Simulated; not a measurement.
# AgAsSe2, HSE06: a self-consistent calculation at fixed positions

Program: an electronic-structure code (development build), plane waves with its own PAW datasets. The cell is strained, with displaced atoms. It was generated, and needn't be a real material.

## Input

Lengths are in Å, energies in eV and positions fractional. Keys for the starting density, mixing and convergence are left out.

```yaml
crystal:
  lattice:
    - [3.892946, 0.016777, -0.00314]
    - [-1.931944, 3.353073, 0.004542]
    - [-1.947078, 1.118049, 6.783815]
  atoms:
    - { symbol: Ag, position: [0.520976, 0.537856, 0.501827] }
    - { symbol: As, position: [0.995128, 0.005725, 0.981754] }
    - { symbol: Se, position: [0.256197, 0.701713, 0.811477] }
    - { symbol: Se, position: [0.76122, 0.297361, 0.270761] }
kpoints:
  mp_grid: { grid: [3, 3, 2], shift: [0, 0, 0] }
magnetization:
  spin_polarized: false
scf:
  occupations: { method: gaussian, width: 0.0579 }
hamiltonian:
  pseudopotentials: { kind: paw }
  xc: hse06
basis:
  ecutwfc: 420
```

## Result

The hybrid ran on the mesh above. Its free energy and density were then corrected to a 5×5×3 mesh, by adding the change that a PBE run showed between the two meshes.

- Free energy: -23391.7622 eV per cell, -5847.9405 eV per atom (its zero depends on the PAW datasets)
- Valence electrons: 66
- k-points at the start of the run: 10
- Spin: not polarised

Electrons near each atom are the smooth valence density's integral over a sphere (radii in Å: Ag 1.40, As 1.40, Se 1.40). The spheres may overlap, only waves up to 11 Å⁻¹ are summed, and the values aren't ionic charges.

| Atom | Electrons |
|---|---|
| Ag 1 | 17.95 |
| As 2 | 13.79 |
| Se 3 | 15.09 |
| Se 4 | 14.93 |

Long-wave Fourier components of the smooth valence density, as the integral over the cell of the density times exp(-iG·r), in electrons:

| h k l | d, Å | Re | Im |
|---|---|---|---|
| 0 0 1 | 6.781 | -0.31 | 0.66 |
| 0 0 2 | 3.391 | 4.41 | 13.2 |
| 1 0 0 | 3.335 | -2.52 | 2.10 |
| 0 1 0 | 3.316 | -9.41 | 2.81 |
| 1 -1 -1 | 3.313 | 0.63 | -1.34 |
| 1 0 -1 | 3.209 | 1.51 | -6.98 |
| 0 1 1 | 3.193 | 1.55 | 3.16 |
| 1 -1 0 | 3.185 | 1.80 | 3.32 |
| 1 0 1 | 2.815 | 41.0 | -6.71 |
| 1 -1 -2 | 2.804 | 39.9 | 9.18 |
| 0 1 -1 | 2.802 | 39.3 | 0.76 |
| 1 0 -2 | 2.601 | -7.15 | -2.88 |
| 0 1 2 | 2.594 | -1.35 | 4.20 |
| 1 -1 1 | 2.586 | -9.85 | 2.97 |

This state isn't known to be the ground state.
